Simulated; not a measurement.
# Te2U2O2, r2SCAN +U: a self-consistent calculation at fixed positions

Program: an electronic-structure code (development build), plane waves with its own PAW datasets. The cell matches entry 1535734 of the Crystallography Open Database, at 1.034 times its volume per atom.

## Input

Lengths are in Å, energies in eV and positions fractional. Keys for the starting density, mixing and convergence are left out.

```yaml
crystal:
  lattice:
    - [4.056838, 0.0, 0.0]
    - [0.0, 4.056838, 0.0]
    - [0.0, 0.0, 7.584831]
  atoms:
    - { symbol: Te, position: [0.0, 0.5, 0.635] }
    - { symbol: Te, position: [0.5, 0.0, 0.365] }
    - { symbol: U, position: [0.0, 0.5, 0.17] }
    - { symbol: U, position: [0.5, 0.0, 0.83] }
    - { symbol: O, position: [0.0, 0.0, 0.0] }
    - { symbol: O, position: [0.5, 0.5, 0.0] }
kpoints:
  mp_grid: { grid: [5, 5, 3], shift: [0.5, 0.5, 0.0] }
magnetization:
  spin_polarized: true
scf:
  occupations: { method: gaussian, width: 0.0324 }
hamiltonian:
  pseudopotentials: { kind: paw }
  xc: r2scan
  hubbard:
    projectors: all-electron-ortho-atomic
    sites: [{ species: U, l: f, u_eff: 4.65 }]
    double_counting: amf
basis:
  ecutwfc: 500
```

## Result

- Free energy: -43340.1728 eV per cell, -7223.3621 eV per atom (its zero depends on the PAW datasets)
- Energy extrapolated to zero smearing: -43340.1728 eV per cell
- Valence electrons: 72
- k-points at the start of the run: 38 (the crystal's symmetry wasn't imposed)
- Spin: collinear, with every site's spin moment under 0.01 μB

Electrons near each atom are the smooth valence density's integral over a sphere (radii in Å: Te 1.40, U 1.40, O 0.95). The spheres may overlap, only waves up to 11 Å⁻¹ are summed, and the values aren't ionic charges.

| Atom | Electrons |
|---|---|
| Te 1 | 14.26 |
| Te 2 | 14.26 |
| U 3 | 10.76 |
| U 4 | 10.76 |
| O 5 | 5.74 |
| O 6 | 5.74 |

Long-wave Fourier components of the smooth valence density, as the integral over the cell of the density times exp(-iG·r), in electrons:

| h k l | d, Å | Re | Im |
|---|---|---|---|
| 0 0 1 | 7.585 | 3.54 | 0.00 |
| 0 0 2 | 3.792 | -0.88 | 0.00 |
| 0 1 1 | 3.577 | 0.00 | -4.06 |
| 0 1 -1 | 3.577 | 0.00 | 4.06 |
| 1 0 1 | 3.577 | 0.00 | 4.06 |
| 1 0 -1 | 3.577 | 0.00 | -4.06 |
| 1 1 0 | 2.869 | -19.4 | 0.00 |
| 1 -1 0 | 2.869 | -19.4 | 0.00 |
| 0 1 2 | 2.770 | 0.00 | 25.3 |
| 0 1 -2 | 2.770 | 0.00 | -25.3 |
| 1 0 2 | 2.770 | 0.00 | -25.3 |
| 1 0 -2 | 2.770 | 0.00 | 25.3 |
| 1 1 1 | 2.683 | 15.3 | 0.00 |
| 1 1 -1 | 2.683 | 15.3 | 0.00 |

This state isn't known to be the ground state. An open f shell has many self-consistent states, and a run often ends in a higher one.
